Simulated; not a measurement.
# Ca2CrO8, PBE: a self-consistent calculation at fixed positions

Program: an electronic-structure code (development build), plane waves with its own PAW datasets. The cell is a crystal's, with a point defect. It was generated, and needn't be a real material.

## Input

Lengths are in Å, energies in eV and positions fractional. Keys for the starting density, mixing and convergence are left out.

```yaml
crystal:
  lattice:
    - [-3.639024, 3.701091, 3.140955]
    - [3.805571, -3.620737, 3.239519]
    - [3.637179, 3.618891, -3.049067]
  atoms:
    - { symbol: Ca, position: [0.013579, 0.024959, 0.01977] }
    - { symbol: Ca, position: [0.741557, 0.276174, 0.497095] }
    - { symbol: Cr, position: [0.249058, 0.710974, 0.487592] }
    - { symbol: O, position: [0.51814, 0.386052, 0.178271] }
    - { symbol: O, position: [0.051202, 0.36134, 0.281303] }
    - { symbol: O, position: [0.164144, 0.335262, 0.833307] }
    - { symbol: O, position: [0.137649, 0.781815, 0.6783] }
    - { symbol: O, position: [0.192673, 0.884713, 0.294794] }
    - { symbol: O, position: [0.669798, 0.460508, 0.819445] }
    - { symbol: O, position: [0.57241, 0.915937, 0.697318] }
    - { symbol: O, position: [0.672048, 0.815512, 0.178754] }
kpoints:
  mp_grid: { grid: [4, 4, 4], shift: [0.0, 0.0, 0.5] }
magnetization:
  spin_polarized: false
scf:
  occupations: { method: fermi_dirac }
  lower_state_search: "off"
hamiltonian:
  pseudopotentials: { kind: paw }
  xc: pbe
basis:
  ecutwfc: 420
```

## Result

- Free energy: -11539.8370 eV per cell, -1049.0761 eV per atom (its zero depends on the PAW datasets)
- Energy extrapolated to zero smearing: -11539.5029 eV per cell
- Valence electrons: 82
- k-points at the start of the run: 32
- Spin: not polarised

Electrons near each atom are the smooth valence density's integral over a sphere (radii in Å: Ca 1.40, Cr 1.40, O 0.95). The spheres may overlap, only waves up to 11 Å⁻¹ are summed, and the values aren't ionic charges.

| Atom | Electrons |
|---|---|
| Ca 1 | 8.56 |
| Ca 2 | 8.44 |
| Cr 3 | 16.32 |
| O 4 | 5.21 |
| O 5 | 5.63 |
| O 6 | 5.22 |
| O 7 | 5.77 |
| O 8 | 5.52 |
| O 9 | 5.24 |
| O 10 | 5.66 |
| O 11 | 5.18 |

Long-wave Fourier components of the smooth valence density, as its integral over the cell times exp(-iG·r), in electrons:

| h k l | d, Å | Re | Im |
|---|---|---|---|
| 1 -1 0 | 5.220 | -10.6 | 1.66 |
| 0 0 1 | 5.212 | -8.66 | -2.73 |
| 0 1 0 | 4.967 | -0.12 | 5.39 |
| 1 0 0 | 4.867 | 5.25 | -7.71 |
| 0 1 -1 | 4.747 | 5.30 | -9.24 |
| 1 0 -1 | 4.720 | 4.54 | 10.3 |
| 1 -1 -1 | 3.718 | 29.6 | 4.76 |
| 1 -1 1 | 3.659 | 30.7 | -3.82 |
| 1 1 -1 | 3.186 | -10.0 | -0.62 |
| 0 1 1 | 3.011 | 2.24 | -9.61 |
| 1 -2 0 | 2.985 | 1.39 | 12.0 |
| 1 0 1 | 2.973 | 0.92 | 4.93 |
| 1 -2 1 | 2.920 | -9.78 | -5.76 |
| 2 -1 0 | 2.920 | 1.46 | 10.6 |

This state isn't known to be the ground state.
